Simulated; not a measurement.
# Sn4Cu4La2, PBE: a self-consistent calculation at fixed positions

Program: an electronic-structure code (development build), plane waves with its own PAW datasets. The cell is strained, with displaced atoms. It was generated, and needn't be a real material.

## Input

Lengths are in Å, energies in eV and positions fractional. Keys for the starting density, mixing and convergence are left out.

```yaml
crystal:
  lattice:
    - [4.500344, -0.020329, 0.015047]
    - [-0.020329, 4.447665, -0.002408]
    - [0.035423, -0.005669, 10.580688]
  atoms:
    - { symbol: Sn, position: [0.007933, 0.50993, 0.864312] }
    - { symbol: Sn, position: [0.484312, 0.027468, 0.132942] }
    - { symbol: Cu, position: [0.027296, 0.54811, 0.64489] }
    - { symbol: Cu, position: [0.515575, 0.899165, 0.36651] }
    - { symbol: La, position: [0.964465, 0.530985, 0.229346] }
    - { symbol: La, position: [0.459575, 0.995713, 0.767363] }
    - { symbol: Sn, position: [0.038694, 0.021106, 0.516987] }
    - { symbol: Sn, position: [0.495409, 0.466105, 0.490559] }
    - { symbol: Cu, position: [0.028769, 0.045486, 0.008214] }
    - { symbol: Cu, position: [0.57299, 0.42506, 0.032319] }
kpoints:
  mp_grid: { grid: [4, 4, 2], shift: [0.5, 0.0, 0.5] }
magnetization:
  spin_polarized: false
scf:
  occupations: { method: fermi_dirac }
  lower_state_search: "off"
hamiltonian:
  pseudopotentials: { kind: paw }
  xc: pbe
basis:
  ecutwfc: 420
```

## Result

- Free energy: -63099.6460 eV per cell, -6309.9646 eV per atom (its zero depends on the PAW datasets)
- Energy extrapolated to zero smearing: -63099.5752 eV per cell
- Valence electrons: 154
- k-points at the start of the run: 16
- Spin: not polarised

Electrons near each atom are the smooth valence density's integral over a sphere (radii in Å: Sn 1.40, Cu 1.40, La 1.40). The spheres may overlap, only waves up to 11 Å⁻¹ are summed, and the values aren't ionic charges.

| Atom | Electrons |
|---|---|
| Sn 1 | 12.52 |
| Sn 2 | 12.77 |
| Cu 3 | 18.79 |
| Cu 4 | 18.74 |
| La 5 | 8.24 |
| La 6 | 8.20 |
| Sn 7 | 12.38 |
| Sn 8 | 12.40 |
| Cu 9 | 18.64 |
| Cu 10 | 18.94 |

Long-wave Fourier components of the smooth valence density, as its integral over the cell times exp(-iG·r), in electrons:

| h k l | d, Å | Re | Im |
|---|---|---|---|
| 0 0 1 | 10.581 | 6.54 | -3.04 |
| 0 0 2 | 5.290 | 32.0 | -9.62 |
| 1 0 0 | 4.500 | 1.08 | -1.52 |
| 0 1 0 | 4.447 | -1.21 | -0.74 |
| 1 0 1 | 4.151 | 10.6 | 38.7 |
| 1 0 -1 | 4.131 | -4.46 | -25.6 |
| 0 1 -1 | 4.101 | 1.11 | 3.05 |
| 0 1 1 | 4.098 | 2.86 | -39.9 |
| 0 0 3 | 3.527 | 18.3 | -13.5 |
| 1 0 2 | 3.439 | -2.38 | -11.3 |
| 1 0 -2 | 3.417 | 1.51 | 15.1 |
| 0 1 -2 | 3.406 | 14.4 | -28.8 |
| 0 1 2 | 3.403 | -5.16 | -4.91 |
| 1 -1 0 | 3.178 | -10.1 | -10.1 |

This state isn't known to be the ground state.
